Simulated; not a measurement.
# TiS2Li, a composed functional: a self-consistent calculation at fixed positions

Program: an electronic-structure code (development build), plane waves with its own PAW datasets. The cell is strained, with displaced atoms. It was generated, and needn't be a real material.

## Input

Lengths are in Å, energies in eV and positions fractional. Keys for the starting density, mixing and convergence are left out.

```yaml
crystal:
  lattice:
    - [3.381022, -0.00143, 0.024561]
    - [-1.69175, 2.982589, -0.073705]
    - [0.041073, -0.118608, 5.722157]
  atoms:
    - { symbol: Ti, position: [0.010968, 0.003484, 0.979518], spin: 1.0 }
    - { symbol: S, position: [0.312682, 0.629879, 0.252923] }
    - { symbol: S, position: [0.663817, 0.343805, 0.746396] }
    - { symbol: Li, position: [0.00079, 0.020222, 0.479453] }
kpoints:
  mp_grid: { grid: [4, 4, 2], shift: [0, 0, 0] }
magnetization:
  spin_polarized: true
scf:
  occupations: { method: fermi_dirac }
hamiltonian:
  pseudopotentials: { kind: paw }
  xc:
    exchange: pbe
    correlation: pbe
    exx: { coeff: 0.155, omega: 0.269 }
basis:
  ecutwfc: 420
```

## Result

The hybrid ran on the mesh above. Its free energy and density were then corrected to a 6×6×3 mesh, by adding the change that a PBE run showed between the two meshes.

- Free energy: -4514.2806 eV per cell, -1128.5702 eV per atom (its zero depends on the PAW datasets)
- Valence electrons: 27
- k-points at the start of the run: 20
- Spin: collinear
- Total spin moment of the cell: about 0.2 μB

Electrons near each atom are the smooth valence density's integral over a sphere (radii in Å: Ti 1.40, S 1.32, Li 1.40). The spheres may overlap, only waves up to 11 Å⁻¹ are summed, and the values aren't ionic charges. The spin moments are the program's own, from other spheres that don't overlap.

| Atom | Electrons | Spin moment, μB |
|---|---|---|
| Ti 1 | 11.13 | 0.12 |
| S 2 | 5.51 | -0.01 |
| S 3 | 5.60 | 0.00 |
| Li 4 | 3.29 | 0.00 |

Long-wave Fourier components of the smooth valence density, as its integral over the cell times exp(-iG·r), in electrons:

| h k l | d, Å | Re | Im |
|---|---|---|---|
| 0 0 1 | 5.718 | 7.37 | 0.96 |
| 0 1 0 | 2.980 | 5.79 | -0.68 |
| 1 -1 0 | 2.941 | 6.84 | -0.09 |
| 1 0 0 | 2.940 | 6.67 | -0.68 |
| 0 0 2 | 2.859 | 3.53 | 2.24 |
| 0 1 -1 | 2.688 | 1.49 | -0.83 |
| 1 -1 1 | 2.651 | 8.63 | 0.06 |
| 1 0 -1 | 2.623 | 8.25 | -0.77 |
| 1 0 1 | 2.606 | 1.14 | -0.11 |
| 0 1 1 | 2.599 | 7.74 | 0.94 |
| 1 -1 -1 | 2.581 | 1.01 | -1.07 |
| 0 1 -2 | 2.107 | 7.61 | -1.87 |
| 1 -1 2 | 2.085 | 7.10 | 1.64 |
| 1 0 -2 | 2.058 | 6.93 | -1.93 |

This state isn't known to be the ground state.
